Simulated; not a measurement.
# TbRu3B2, r2SCAN +U: a self-consistent calculation at fixed positions

Program: an electronic-structure code (development build), plane waves with its own PAW datasets. The cell matches entry 1510821 of the Crystallography Open Database, at 1.017 times its volume per atom.

## Input

Lengths are in Å, energies in eV and positions fractional. Keys for the starting density, mixing and convergence are left out.

```yaml
crystal:
  lattice:
    - [5.52613987, 0.0, 0.0]
    - [-2.76306994, 4.78577792, 0.0]
    - [0.0, 0.0, 3.02705751]
  atoms:
    - { symbol: Tb, position: [0.0, 0.0, 0.0], spin: 6.0 }
    - { symbol: Ru, position: [0.5, 0.0, 0.5], spin: 2.0 }
    - { symbol: Ru, position: [0.5, 0.5, 0.5], spin: 2.0 }
    - { symbol: Ru, position: [0.0, 0.5, 0.5], spin: 2.0 }
    - { symbol: B, position: [0.3333, 0.6667, 0.0], spin: 0.0 }
    - { symbol: B, position: [0.6666, 0.3333, 0.0], spin: 0.0 }
kpoints:
  mp_grid: { grid: [4, 4, 6], shift: [0.0, 0.0, 0.0] }
magnetization:
  spin_polarized: true
scf:
  occupations: { method: gaussian, width: 0.241 }
hamiltonian:
  pseudopotentials: { kind: paw }
  xc: r2scan
  hubbard:
    projectors: all-electron-ortho-atomic
    sites:
      - { species: Ru, l: d, u_eff: 2.57 }
      - { species: Tb, l: f, u_eff: 3.75 }
basis:
  ecutwfc: 500
```

## Result

- Free energy: -27937.7344 eV per cell, -4656.2891 eV per atom (its zero depends on the PAW datasets)
- Energy extrapolated to zero smearing: -27937.7013 eV per cell
- Valence electrons: 73
- k-points at the start of the run: 52 (the crystal's symmetry wasn't imposed)
- Spin: collinear
- Total spin moment of the cell: about 5.0 μB

Electrons near each atom are the smooth valence density's integral over a sphere (radii in Å: Tb 1.40, Ru 1.40, B 1.15). The spheres may overlap, only waves up to 11 Å⁻¹ are summed, and the values aren't ionic charges. The spin moments are the program's own, from other spheres that don't overlap.

| Atom | Electrons | Spin moment, μB |
|---|---|---|
| Tb 1 | 16.74 | 6.22 |
| Ru 2 | 15.55 | -0.47 |
| Ru 3 | 15.55 | -0.47 |
| Ru 4 | 15.55 | -0.47 |
| B 5 | 3.09 | 0.05 |
| B 6 | 3.09 | 0.05 |

Long-wave Fourier components of the smooth valence density, as its integral over the cell times exp(-iG·r), in electrons:

| h k l | d, Å | Re | Im |
|---|---|---|---|
| 0 1 0 | 4.786 | -0.12 | 0.00 |
| 1 -1 0 | 4.786 | -0.12 | 0.00 |
| 1 0 0 | 4.786 | -0.12 | 0.00 |
| 0 0 1 | 3.027 | -15.0 | 0.00 |
| 1 -2 0 | 2.763 | 3.92 | 0.00 |
| 1 1 0 | 2.763 | 3.92 | 0.00 |
| 2 -1 0 | 2.763 | 3.92 | 0.00 |
| 0 1 1 | 2.558 | 17.1 | 0.00 |
| 0 1 -1 | 2.558 | 17.1 | 0.00 |
| 1 -1 1 | 2.558 | 17.1 | 0.00 |
| 1 -1 -1 | 2.558 | 17.1 | 0.00 |
| 1 0 1 | 2.558 | 17.1 | 0.00 |
| 1 0 -1 | 2.558 | 17.1 | 0.00 |
| 0 2 0 | 2.393 | 31.1 | 0.00 |

This state isn't known to be the ground state. An open f shell has many self-consistent states, and a run often ends in a higher one.
